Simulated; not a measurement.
# Cd2, PBE: a self-consistent calculation at fixed positions

Program: an electronic-structure code (development build), plane waves with its own PAW datasets. The system is an isolated atom, molecule or cluster in a periodic box.

## Input

Lengths are in Å, energies in eV and positions fractional. Keys for the starting density, mixing and convergence are left out.

```yaml
crystal:
  lattice:
    - [12.554698, 0.0, 0.0]
    - [0.0, 11.888752, 0.0]
    - [0.0, 0.0, 12.424141]
  atoms:
    - { symbol: Cd, position: [0.58575, 0.09462, 0.111581] }
    - { symbol: Cd, position: [0.639725, 0.994142, 0.92207] }
kpoints:
  mp_grid: { grid: [1, 1, 1], shift: [0.0, 0.0, 0.0] }
magnetization:
  spin_polarized: false
scf:
  occupations: { method: fermi_dirac }
  lower_state_search: "off"
hamiltonian:
  pseudopotentials: { kind: paw }
  xc: pbe
basis:
  ecutwfc: 420
```

## Result

- Free energy: -16507.2140 eV per cell, -8253.6070 eV per atom (its zero depends on the PAW datasets)
- Energy extrapolated to zero smearing: -16507.2139 eV per cell
- Valence electrons: 40
- k-points at the start of the run: 1
- Spin: not polarised

Electrons near each atom are the smooth valence density's integral over a sphere (radii in Å: Cd 1.40). The spheres may overlap, only waves up to 11 Å⁻¹ are summed, and the values aren't ionic charges.

| Atom | Electrons |
|---|---|
| Cd 1 | 18.66 |
| Cd 2 | 18.66 |

Long-wave Fourier components of the smooth valence density, as its integral over the cell times exp(-iG·r), in electrons:

| h k l | d, Å | Re | Im |
|---|---|---|---|
| 1 0 0 | 12.555 | -29.1 | 25.0 |
| 0 0 1 | 12.424 | 32.0 | -3.39 |
| 0 1 0 | 11.889 | 35.5 | -10.2 |
| 1 0 1 | 8.831 | -23.7 | 25.1 |
| 1 0 -1 | 8.831 | -22.5 | 15.4 |
| 1 1 0 | 8.632 | -20.6 | 31.2 |
| 1 -1 0 | 8.632 | -30.4 | 13.9 |
| 0 1 1 | 8.590 | 21.4 | -8.65 |
| 0 1 -1 | 8.590 | 35.8 | -6.26 |
| 1 1 1 | 7.089 | -12.5 | 24.1 |
| 1 1 -1 | 7.089 | -21.1 | 25.6 |
| 1 -1 1 | 7.089 | -31.5 | 18.7 |
| 1 -1 -1 | 7.089 | -16.3 | 5.48 |
| 2 0 0 | 6.277 | 5.22 | -33.6 |

This state isn't known to be the ground state.
